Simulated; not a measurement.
# Bi4S3Br4, PBE: a self-consistent calculation at fixed positions

Program: an electronic-structure code (development build), plane waves with its own PAW datasets. The cell is a crystal's, with a point defect. It was generated, and needn't be a real material.

## Input

Lengths are in Å, energies in eV and positions fractional. Keys for the starting density, mixing and convergence are left out.

```yaml
crystal:
  lattice:
    - [8.058775, -0.021069, -0.052255]
    - [-0.025482, 9.55906, -0.016526]
    - [-0.026128, -0.006832, 4.03774]
  atoms:
    - { symbol: Bi, position: [0.148131, 0.162537, 0.280457] }
    - { symbol: Bi, position: [0.810214, 0.85518, 0.725623] }
    - { symbol: Bi, position: [0.668889, 0.377146, 0.223527] }
    - { symbol: Bi, position: [0.372706, 0.606409, 0.799042] }
    - { symbol: S, position: [0.746283, 0.045562, 0.302583] }
    - { symbol: S, position: [0.183374, 0.958349, 0.75413] }
    - { symbol: S, position: [0.325459, 0.467052, 0.286764] }
    - { symbol: Br, position: [0.464754, 0.802135, 0.187306] }
    - { symbol: Br, position: [0.489396, 0.186237, 0.702217] }
    - { symbol: Br, position: [0.977286, 0.653057, 0.339698] }
    - { symbol: Br, position: [0.029839, 0.322492, 0.668984] }
kpoints:
  mp_grid: { grid: [3, 2, 5], shift: [0.5, 0.5, 0.5] }
magnetization:
  spin_polarized: false
scf:
  occupations: { method: cold, width: 0.1299 }
  lower_state_search: "off"
hamiltonian:
  pseudopotentials: { kind: paw }
  xc: pbe
basis:
  ecutwfc: 420
```

## Result

- Free energy: -63425.1293 eV per cell, -5765.9208 eV per atom (its zero depends on the PAW datasets)
- Energy extrapolated to zero smearing: -63425.1298 eV per cell
- Valence electrons: 106
- k-points at the start of the run: 15
- Spin: not polarised

Electrons near each atom are the smooth valence density's integral over a sphere (radii in Å: Bi 1.40, S 1.32, Br 1.40). The spheres may overlap, only waves up to 11 Å⁻¹ are summed, and the values aren't ionic charges.

| Atom | Electrons |
|---|---|
| Bi 1 | 12.72 |
| Bi 2 | 12.59 |
| Bi 3 | 12.53 |
| Bi 4 | 12.90 |
| S 5 | 5.19 |
| S 6 | 5.13 |
| S 7 | 5.46 |
| Br 8 | 6.15 |
| Br 9 | 6.01 |
| Br 10 | 6.04 |
| Br 11 | 6.25 |

Long-wave Fourier components of the smooth valence density, as its integral over the cell times exp(-iG·r), in electrons:

| h k l | d, Å | Re | Im |
|---|---|---|---|
| 0 1 0 | 9.559 | -1.65 | -3.47 |
| 1 0 0 | 8.058 | -3.34 | -2.63 |
| 1 -1 0 | 6.177 | 15.9 | 8.41 |
| 1 1 0 | 6.145 | 8.68 | 2.07 |
| 0 2 0 | 4.779 | -5.43 | 1.36 |
| 1 -2 0 | 4.120 | 22.0 | -1.80 |
| 1 2 0 | 4.101 | -28.9 | -1.64 |
| 0 0 1 | 4.037 | -4.76 | -3.51 |
| 2 0 0 | 4.029 | -8.04 | 0.92 |
| 0 1 -1 | 3.724 | 13.9 | -0.61 |
| 2 -1 0 | 3.720 | 19.8 | -7.84 |
| 0 1 1 | 3.715 | -20.5 | 8.80 |
| 2 1 0 | 3.706 | -33.1 | -6.60 |
| 1 0 -1 | 3.629 | -10.5 | -0.40 |

This state isn't known to be the ground state.
